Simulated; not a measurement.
# Ni3Mg3Nd3, PBE: a self-consistent calculation at fixed positions

Program: an electronic-structure code (development build), plane waves with its own PAW datasets. The cell is a known structure type with other elements put in, then strained and with its atoms displaced. It was generated, and needn't be a real material.

## Input

Lengths are in Å, energies in eV and positions fractional. Keys for the starting density, mixing and convergence are left out.

```yaml
crystal:
  lattice:
    - [7.328637, -0.098998, -0.030112]
    - [-3.750053, 6.159956, 0.185848]
    - [-0.016549, 0.108383, 3.968867]
  atoms:
    - { symbol: Ni, position: [0.335966, 0.663258, 0.499427], spin: 2.0 }
    - { symbol: Ni, position: [0.677437, 0.344046, 0.496064], spin: 2.0 }
    - { symbol: Mg, position: [0.246573, 0.006873, 0.505626] }
    - { symbol: Mg, position: [0.758234, 0.761306, 0.492725] }
    - { symbol: Mg, position: [0.994876, 0.241171, 0.489456] }
    - { symbol: Ni, position: [0.002309, 0.002336, 0.985543], spin: 2.0 }
    - { symbol: Nd, position: [0.587694, 0.00052, 0.990345], spin: 3.0 }
    - { symbol: Nd, position: [0.416391, 0.426488, 0.994022], spin: 3.0 }
    - { symbol: Nd, position: [0.992334, 0.587025, 0.001393], spin: 3.0 }
kpoints:
  mp_grid: { grid: [3, 3, 5], shift: [0.0, 0.0, 0.0] }
magnetization:
  spin_polarized: true
scf:
  occupations: { method: fermi_dirac }
hamiltonian:
  pseudopotentials: { kind: paw }
  xc: pbe
basis:
  ecutwfc: 420
```

## Result

- Free energy: -45285.3775 eV per cell, -5031.7086 eV per atom (its zero depends on the PAW datasets)
- Energy extrapolated to zero smearing: -45285.1370 eV per cell
- Valence electrons: 126
- k-points at the start of the run: 23
- Spin: collinear
- Total spin moment of the cell: about 10.7 μB

Electrons near each atom are the smooth valence density's integral over a sphere (radii in Å: Ni 1.38, Mg 1.40, Nd 1.40). The spheres may overlap, only waves up to 11 Å⁻¹ are summed, and the values aren't ionic charges. The spin moments are the program's own, from other spheres that don't overlap.

| Atom | Electrons | Spin moment, μB |
|---|---|---|
| Ni 1 | 17.58 | -0.09 |
| Ni 2 | 17.59 | -0.11 |
| Mg 3 | 9.14 | 0.02 |
| Mg 4 | 9.20 | 0.02 |
| Mg 5 | 9.18 | 0.02 |
| Ni 6 | 17.61 | -0.03 |
| Nd 7 | 11.65 | 3.26 |
| Nd 8 | 11.65 | 3.23 |
| Nd 9 | 11.66 | 3.21 |

Long-wave Fourier components of the smooth valence density, as its integral over the cell times exp(-iG·r), in electrons:

| h k l | d, Å | Re | Im |
|---|---|---|---|
| 1 -1 0 | 6.358 | 2.54 | 0.79 |
| 1 0 0 | 6.207 | 2.24 | 1.53 |
| 0 1 0 | 6.102 | 0.35 | 0.58 |
| 0 0 1 | 3.964 | -12.9 | 1.14 |
| 2 -1 0 | 3.663 | 27.3 | -3.95 |
| 1 -2 0 | 3.598 | 27.1 | 0.19 |
| 1 1 0 | 3.516 | 27.4 | -2.17 |
| 1 -1 -1 | 3.418 | 14.8 | -1.39 |
| 0 1 1 | 3.411 | 15.6 | 2.31 |
| 1 0 1 | 3.375 | 15.5 | -0.22 |
| 1 -1 1 | 3.312 | 15.2 | 0.88 |
| 1 0 -1 | 3.308 | 13.8 | -0.80 |
| 0 1 -1 | 3.244 | 15.9 | -1.71 |
| 2 -2 0 | 3.179 | 4.73 | 1.42 |

This state isn't known to be the ground state. An open f shell has many self-consistent states, and a run often ends in a higher one.
